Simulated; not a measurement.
# C4O8, r2SCAN: a self-consistent calculation at fixed positions

Program: an electronic-structure code (development build), plane waves with its own PAW datasets. The cell is strained, with displaced atoms. It was generated, and needn't be a real material.

## Input

Lengths are in Å, energies in eV and positions fractional. Keys for the starting density, mixing and convergence are left out.

```yaml
crystal:
  lattice:
    - [5.70322381, -0.02526613, 0.09394984]
    - [-0.02526613, 5.67479138, 0.03975205]
    - [0.09394984, 0.03975205, 5.79485215]
  atoms:
    - { symbol: C, position: [0.97965624, 0.01578536, 0.99488797] }
    - { symbol: C, position: [0.4916012, 0.00257408, 0.49858212] }
    - { symbol: C, position: [0.50815973, 0.51077008, 0.0004182] }
    - { symbol: C, position: [0.00537909, 0.49082429, 0.50824489] }
    - { symbol: O, position: [0.09930322, 0.10029612, 0.10106835] }
    - { symbol: O, position: [0.39271265, 0.88912043, 0.60770911] }
    - { symbol: O, position: [0.58887101, 0.36649512, 0.8977741] }
    - { symbol: O, position: [0.89063089, 0.60410872, 0.39380129] }
    - { symbol: O, position: [0.89324666, 0.89955756, 0.89100472] }
    - { symbol: O, position: [0.61531818, 0.10647311, 0.39574055] }
    - { symbol: O, position: [0.40424594, 0.61159851, 0.10842402] }
    - { symbol: O, position: [0.10944077, 0.38114781, 0.60579239] }
kpoints:
  mp_grid: { grid: [3, 3, 3], shift: [0.5, 0.0, 0.5] }
magnetization:
  spin_polarized: false
scf:
  occupations: { method: fermi_dirac }
  lower_state_search: "off"
hamiltonian:
  pseudopotentials: { kind: paw }
  xc: r2scan
basis:
  ecutwfc: 500
```

## Result

- Free energy: -5544.5244 eV per cell, -462.0437 eV per atom (its zero depends on the PAW datasets)
- Energy extrapolated to zero smearing: -5544.5244 eV per cell
- Valence electrons: 64
- k-points at the start of the run: 14
- Spin: not polarised

Electrons near each atom are the smooth valence density's integral over a sphere (radii in Å: C 1.06, O 0.95). The spheres may overlap, only waves up to 11 Å⁻¹ are summed, and the values aren't ionic charges.

| Atom | Electrons |
|---|---|
| C 1 | 7.43 |
| C 2 | 7.19 |
| C 3 | 7.06 |
| C 4 | 6.84 |
| O 5 | 6.30 |
| O 6 | 6.30 |
| O 7 | 6.16 |
| O 8 | 6.09 |
| O 9 | 6.34 |
| O 10 | 6.24 |
| O 11 | 6.32 |
| O 12 | 6.30 |

Long-wave Fourier components of the smooth valence density, as its integral over the cell times exp(-iG·r), in electrons:

| h k l | d, Å | Re | Im |
|---|---|---|---|
| 0 0 1 | 5.792 | 0.08 | 0.33 |
| 1 0 0 | 5.701 | -0.37 | 0.56 |
| 0 1 0 | 5.674 | 1.20 | -1.16 |
| 1 0 1 | 4.131 | 0.47 | 0.57 |
| 0 1 1 | 4.082 | 1.41 | 0.46 |
| 1 -1 0 | 4.040 | 0.36 | 1.21 |
| 0 1 -1 | 4.025 | -0.08 | -1.00 |
| 1 1 0 | 4.003 | 0.85 | 0.17 |
| 1 0 -1 | 3.998 | -1.20 | 0.26 |
| 1 1 1 | 3.345 | 26.4 | 0.39 |
| 1 -1 1 | 3.334 | 26.7 | 0.18 |
| 1 -1 -1 | 3.293 | 26.6 | 0.02 |
| 1 1 -1 | 3.244 | 27.5 | 1.19 |
| 0 0 2 | 2.896 | 16.3 | -0.09 |

This state isn't known to be the ground state.
